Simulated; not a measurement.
# PtY, r2SCAN: a self-consistent calculation at fixed positions

Program: an electronic-structure code (development build), plane waves with its own PAW datasets. The cell is a known structure type with other elements put in, at an estimated volume. It was generated, and needn't be a real material.

## Input

Lengths are in Å, energies in eV and positions fractional. Keys for the starting density, mixing and convergence are left out.

```yaml
crystal:
  lattice:
    - [3.509098, 0.0, 0.0]
    - [0.0, 3.509098, 0.0]
    - [0.0, 0.0, 3.509098]
  atoms:
    - { symbol: Pt, position: [0.0, 0.0, 0.0] }
    - { symbol: "Y", position: [0.5, 0.5, 0.5] }
kpoints:
  mp_grid: { grid: [5, 5, 5], shift: [0.5, 0.5, 0.5] }
magnetization:
  spin_polarized: false
scf:
  occupations: { method: fermi_dirac }
  lower_state_search: "off"
hamiltonian:
  pseudopotentials: { kind: paw }
  xc: r2scan
basis:
  ecutwfc: 500
```

## Result

- Free energy: -16399.2246 eV per cell, -8199.6123 eV per atom (its zero depends on the PAW datasets)
- Energy extrapolated to zero smearing: -16399.2224 eV per cell
- Valence electrons: 29
- k-points at the start of the run: 10
- Spin: not polarised

Electrons near each atom are the smooth valence density's integral over a sphere (radii in Å: Pt 1.40, Y 1.40). The spheres may overlap, only waves up to 11 Å⁻¹ are summed, and the values aren't ionic charges.

| Atom | Electrons |
|---|---|
| Pt 1 | 17.02 |
| Y 2 | 8.85 |

Long-wave Fourier components of the smooth valence density, as the integral over the cell of the density times exp(-iG·r), in electrons:

| h k l | d, Å | Re | Im |
|---|---|---|---|
| 0 0 1 | 3.509 | 6.31 | 0.00 |
| 0 1 0 | 3.509 | 6.31 | 0.00 |
| 1 0 0 | 3.509 | 6.31 | 0.00 |
| 0 1 1 | 2.481 | 12.9 | 0.00 |
| 0 1 -1 | 2.481 | 12.9 | 0.00 |
| 1 0 1 | 2.481 | 12.9 | 0.00 |
| 1 0 -1 | 2.481 | 12.9 | 0.00 |
| 1 1 0 | 2.481 | 12.9 | 0.00 |
| 1 -1 0 | 2.481 | 12.9 | 0.00 |
| 1 1 1 | 2.026 | 3.45 | 0.00 |
| 1 1 -1 | 2.026 | 3.45 | 0.00 |
| 1 -1 1 | 2.026 | 3.45 | 0.00 |
| 1 -1 -1 | 2.026 | 3.45 | 0.00 |
| 0 0 2 | 1.754 | 6.97 | 0.00 |

This state isn't known to be the ground state.
